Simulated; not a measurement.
# B3NaBa4N6, r2SCAN: a self-consistent calculation at fixed positions

Program: an electronic-structure code (development build), plane waves with its own PAW datasets. The cell is a slab in vacuum. It was generated, and needn't be a real material.

## Input

Lengths are in Å, energies in eV and positions fractional. Keys for the starting density, mixing and convergence are left out.

```yaml
crystal:
  lattice:
    - [6.936829, 0.0, 0.0]
    - [-2.308341, 6.54212, 0.0]
    - [0.0, 0.0, 16.683882]
  atoms:
    - { symbol: B, position: [0.926374, 0.088471, 0.281378] }
    - { symbol: B, position: [0.66989, 0.329661, 0.116491] }
    - { symbol: B, position: [0.169989, 0.819602, 0.111993] }
    - { symbol: Na, position: [0.410742, 0.582482, 0.280857] }
    - { symbol: Ba, position: [0.175336, 0.350882, 0.10724] }
    - { symbol: Ba, position: [0.672845, 0.843398, 0.116223] }
    - { symbol: Ba, position: [0.422124, 0.075107, 0.287101] }
    - { symbol: Ba, position: [0.928147, 0.587214, 0.284946] }
    - { symbol: "N", position: [0.751344, 0.914593, 0.28135] }
    - { symbol: "N", position: [0.761819, 0.249667, 0.061233] }
    - { symbol: "N", position: [0.088663, 0.246535, 0.28724] }
    - { symbol: "N", position: [0.573124, 0.405345, 0.164034] }
    - { symbol: "N", position: [0.089033, 0.919035, 0.06347] }
    - { symbol: "N", position: [0.265677, 0.747097, 0.172431] }
kpoints:
  mp_grid: { grid: [3, 3, 1], shift: [0.0, 0.0, 0.0] }
magnetization:
  spin_polarized: false
scf:
  occupations: { method: methfessel_paxton, width: 0.0132 }
  lower_state_search: "off"
hamiltonian:
  pseudopotentials: { kind: paw }
  xc: r2scan
basis:
  ecutwfc: 500
```

## Result

- Free energy: -28134.5770 eV per cell, -2009.6126 eV per atom (its zero depends on the PAW datasets)
- Energy extrapolated to zero smearing: -28134.5771 eV per cell
- Valence electrons: 88
- k-points at the start of the run: 5
- Spin: not polarised

Electrons near each atom are the smooth valence density's integral over a sphere (radii in Å: B 1.15, Na 1.40, Ba 1.40, N 1.02). The spheres may overlap, only waves up to 11 Å⁻¹ are summed, and the values aren't ionic charges.

| Atom | Electrons |
|---|---|
| B 1 | 4.39 |
| B 2 | 4.70 |
| B 3 | 4.36 |
| Na 4 | 8.26 |
| Ba 5 | 7.34 |
| Ba 6 | 7.35 |
| Ba 7 | 7.34 |
| Ba 8 | 7.34 |
| N 9 | 4.98 |
| N 10 | 4.97 |
| N 11 | 5.10 |
| N 12 | 5.14 |
| N 13 | 5.00 |
| N 14 | 5.02 |

Long-wave Fourier components of the smooth valence density, as its integral over the cell times exp(-iG·r), in electrons:

| h k l | d, Å | Re | Im |
|---|---|---|---|
| 0 0 1 | 16.684 | 24.8 | -68.5 |
| 0 0 2 | 8.342 | -29.0 | -21.7 |
| 0 1 0 | 6.542 | -0.42 | 0.66 |
| 1 0 0 | 6.542 | -0.62 | -1.50 |
| 0 1 1 | 6.091 | 3.74 | 1.01 |
| 0 1 -1 | 6.091 | -0.90 | -3.83 |
| 1 0 1 | 6.090 | -0.62 | 4.18 |
| 1 0 -1 | 6.090 | 4.26 | -2.01 |
| 1 -1 0 | 5.663 | 1.42 | 6.73 |
| 0 0 3 | 5.561 | 4.63 | 3.04 |
| 1 -1 1 | 5.362 | 5.65 | -2.30 |
| 1 -1 -1 | 5.362 | -7.62 | 1.61 |
| 0 1 2 | 5.148 | 5.56 | -3.75 |
| 0 1 -2 | 5.148 | 4.81 | -5.73 |

This state isn't known to be the ground state.
